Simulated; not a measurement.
# Se2Si2Zr2, PBE: a self-consistent calculation at fixed positions

Program: an electronic-structure code (development build), plane waves with its own PAW datasets. The cell is a known structure type with other elements put in, at an estimated volume. It was generated, and needn't be a real material.

## Input

Lengths are in Å, energies in eV and positions fractional. Keys for the starting density, mixing and convergence are left out.

```yaml
crystal:
  lattice:
    - [3.644635, 0.0, 0.0]
    - [0.0, 3.644635, 0.0]
    - [0.0, 0.0, 8.283728]
  atoms:
    - { symbol: Se, position: [0.0, 0.5, 0.622] }
    - { symbol: Se, position: [0.5, 0.0, 0.378] }
    - { symbol: Si, position: [0.0, 0.0, 0.0] }
    - { symbol: Si, position: [0.5, 0.5, 0.0] }
    - { symbol: Zr, position: [0.0, 0.5, 0.2725] }
    - { symbol: Zr, position: [0.5, 0.0, 0.7275] }
kpoints:
  mp_grid: { grid: [5, 5, 2], shift: [0.0, 0.0, 0.0] }
magnetization:
  spin_polarized: false
scf:
  occupations: { method: fermi_dirac }
  lower_state_search: "off"
hamiltonian:
  pseudopotentials: { kind: paw }
  xc: pbe
basis:
  ecutwfc: 420
```

## Result

- Free energy: -20583.7013 eV per cell, -3430.6169 eV per atom (its zero depends on the PAW datasets)
- Energy extrapolated to zero smearing: -20583.6668 eV per cell
- Valence electrons: 64
- k-points at the start of the run: 12
- Spin: not polarised

Electrons near each atom are the smooth valence density's integral over a sphere (radii in Å: Se 1.40, Si 1.40, Zr 1.40). The spheres may overlap, only waves up to 11 Å⁻¹ are summed, and the values aren't ionic charges.

| Atom | Electrons |
|---|---|
| Se 1 | 15.27 |
| Se 2 | 15.27 |
| Si 3 | 3.42 |
| Si 4 | 3.42 |
| Zr 5 | 10.09 |
| Zr 6 | 10.09 |

Long-wave Fourier components of the smooth valence density, as its integral over the cell times exp(-iG·r), in electrons:

| h k l | d, Å | Re | Im |
|---|---|---|---|
| 0 0 1 | 8.284 | -17.9 | 0.00 |
| 0 0 2 | 4.142 | -10.3 | 0.00 |
| 0 1 1 | 3.336 | 0.00 | -3.00 |
| 0 1 -1 | 3.336 | 0.00 | 3.00 |
| 1 0 1 | 3.336 | 0.00 | 3.00 |
| 1 0 -1 | 3.336 | 0.00 | -3.00 |
| 0 0 3 | 2.761 | 19.5 | 0.00 |
| 0 1 2 | 2.736 | 0.00 | 17.6 |
| 0 1 -2 | 2.736 | 0.00 | -17.6 |
| 1 0 2 | 2.736 | 0.00 | -17.6 |
| 1 0 -2 | 2.736 | 0.00 | 17.6 |
| 1 1 0 | 2.577 | -28.0 | 0.00 |
| 1 -1 0 | 2.577 | -28.0 | 0.00 |
| 1 1 1 | 2.461 | 15.8 | 0.00 |

This state isn't known to be the ground state.
